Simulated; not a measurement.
# Cs2PbCl6, r2SCAN50: a self-consistent calculation at fixed positions

Program: an electronic-structure code (development build), plane waves with its own PAW datasets. The cell is a known structure type with other elements put in, at an estimated volume. It was generated, and needn't be a real material.

## Input

Lengths are in Å, energies in eV and positions fractional. Keys for the starting density, mixing and convergence are left out.

```yaml
crystal:
  lattice:
    - [0.0, 5.024835, 5.024835]
    - [5.024835, 0.0, 5.024835]
    - [5.024835, 5.024835, 0.0]
  atoms:
    - { symbol: Cs, position: [0.25, 0.25, 0.25] }
    - { symbol: Cs, position: [0.75, 0.75, 0.75] }
    - { symbol: Pb, position: [0.0, 0.0, 0.0] }
    - { symbol: Cl, position: [0.76, 0.24, 0.24] }
    - { symbol: Cl, position: [0.24, 0.76, 0.24] }
    - { symbol: Cl, position: [0.24, 0.76, 0.76] }
    - { symbol: Cl, position: [0.76, 0.24, 0.76] }
    - { symbol: Cl, position: [0.24, 0.24, 0.76] }
    - { symbol: Cl, position: [0.76, 0.76, 0.24] }
kpoints:
  mp_grid: { grid: [2, 2, 2], shift: [0, 0, 0] }
magnetization:
  spin_polarized: false
scf:
  occupations: { method: fermi_dirac, width: 0.0214 }
hamiltonian:
  pseudopotentials: { kind: paw }
  xc: r2scan50
basis:
  ecutwfc: 500
```

## Result

The hybrid ran on the mesh above. Its free energy and density were then corrected to a 3×3×3 mesh, by adding the change that an r2SCAN run showed between the two meshes.

- Free energy: -29801.6558 eV per cell, -3311.2951 eV per atom (its zero depends on the PAW datasets)
- Valence electrons: 74
- k-points at the start of the run: 3
- Spin: not polarised

Electrons near each atom are the smooth valence density's integral over a sphere (radii in Å: Cs 1.40, Pb 1.40, Cl 1.28). The spheres may overlap, only waves up to 11 Å⁻¹ are summed, and the values aren't ionic charges.

| Atom | Electrons |
|---|---|
| Cs 1 | 6.69 |
| Cs 2 | 6.69 |
| Pb 3 | 12.19 |
| Cl 4 | 6.29 |
| Cl 5 | 6.29 |
| Cl 6 | 6.29 |
| Cl 7 | 6.29 |
| Cl 8 | 6.29 |
| Cl 9 | 6.29 |

Long-wave Fourier components of the smooth valence density, as its integral over the cell times exp(-iG·r), in electrons:

| h k l | d, Å | Re | Im |
|---|---|---|---|
| 0 0 1 | 5.802 | 13.5 | 0.00 |
| 0 1 0 | 5.802 | 13.5 | 0.00 |
| 1 0 0 | 5.802 | 13.5 | 0.00 |
| 1 1 1 | 5.802 | 13.5 | 0.00 |
| 0 1 1 | 5.025 | 10.1 | 0.00 |
| 1 0 1 | 5.025 | 10.1 | 0.00 |
| 1 1 0 | 5.025 | 10.1 | 0.00 |
| 0 1 -1 | 3.553 | 7.98 | 0.00 |
| 1 0 -1 | 3.553 | 7.98 | 0.00 |
| 1 1 2 | 3.553 | 7.98 | 0.00 |
| 1 2 1 | 3.553 | 7.98 | 0.00 |
| 1 -1 0 | 3.553 | 7.98 | 0.00 |
| 2 1 1 | 3.553 | 7.98 | 0.00 |
| 0 1 2 | 3.030 | 7.01 | 0.00 |

This state isn't known to be the ground state.
